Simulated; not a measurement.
# NiAgO2, revPBE: a self-consistent calculation at fixed positions

Program: an electronic-structure code (development build), plane waves with its own PAW datasets. The cell is strained, with displaced atoms. It was generated, and needn't be a real material.

## Input

Lengths are in Å, energies in eV and positions fractional. Keys for the starting density, mixing and convergence are left out.

```yaml
crystal:
  lattice:
    - [2.958446, -0.067142, -0.000376]
    - [-1.537369, 2.636484, -0.103114]
    - [0.037981, -1.983796, 6.267969]
  atoms:
    - { symbol: Ni, position: [0.514118, 0.997582, 0.497634] }
    - { symbol: Ag, position: [0.998118, 0.009416, 0.000597] }
    - { symbol: O, position: [0.120203, 0.227196, 0.346105] }
    - { symbol: O, position: [0.877659, 0.769593, 0.657573] }
kpoints:
  mp_grid: { grid: [7, 7, 3], shift: [0.0, 0.0, 0.0] }
magnetization:
  spin_polarized: false
scf:
  occupations: { method: fermi_dirac }
  lower_state_search: "off"
hamiltonian:
  pseudopotentials: { kind: paw }
  xc: revpbe
basis:
  ecutwfc: 420
```

## Result

- Free energy: -14574.1678 eV per cell, -3643.5420 eV per atom (its zero depends on the PAW datasets)
- Energy extrapolated to zero smearing: -14574.1207 eV per cell
- Valence electrons: 49
- k-points at the start of the run: 74
- Spin: not polarised

Electrons near each atom are the smooth valence density's integral over a sphere (radii in Å: Ni 1.38, Ag 1.40, O 0.95). The spheres may overlap, only waves up to 11 Å⁻¹ are summed, and the values aren't ionic charges.

| Atom | Electrons |
|---|---|
| Ni 1 | 18.26 |
| Ag 2 | 18.06 |
| O 3 | 5.62 |
| O 4 | 5.61 |

Long-wave Fourier components of the smooth valence density, as its integral over the cell times exp(-iG·r), in electrons:

| h k l | d, Å | Re | Im |
|---|---|---|---|
| 0 0 1 | 6.184 | -5.80 | -0.23 |
| 0 0 2 | 3.092 | 23.1 | 0.38 |
| 0 1 -1 | 2.598 | 4.61 | -0.49 |
| 1 -1 0 | 2.581 | 4.87 | 2.06 |
| 1 -1 1 | 2.546 | 23.9 | -0.37 |
| 1 0 0 | 2.484 | 4.12 | 1.24 |
| 1 0 -1 | 2.458 | 23.9 | -1.06 |
| 0 1 0 | 2.449 | 23.7 | -0.43 |
| 0 1 -2 | 2.345 | 14.9 | -0.93 |
| 1 -1 -1 | 2.245 | 14.4 | -0.69 |
| 1 -1 2 | 2.179 | -7.57 | 1.58 |
| 1 0 1 | 2.177 | 14.0 | -0.72 |
| 1 0 -2 | 2.126 | -7.67 | 1.30 |
| 0 0 3 | 2.062 | 4.24 | -0.79 |

This state isn't known to be the ground state.
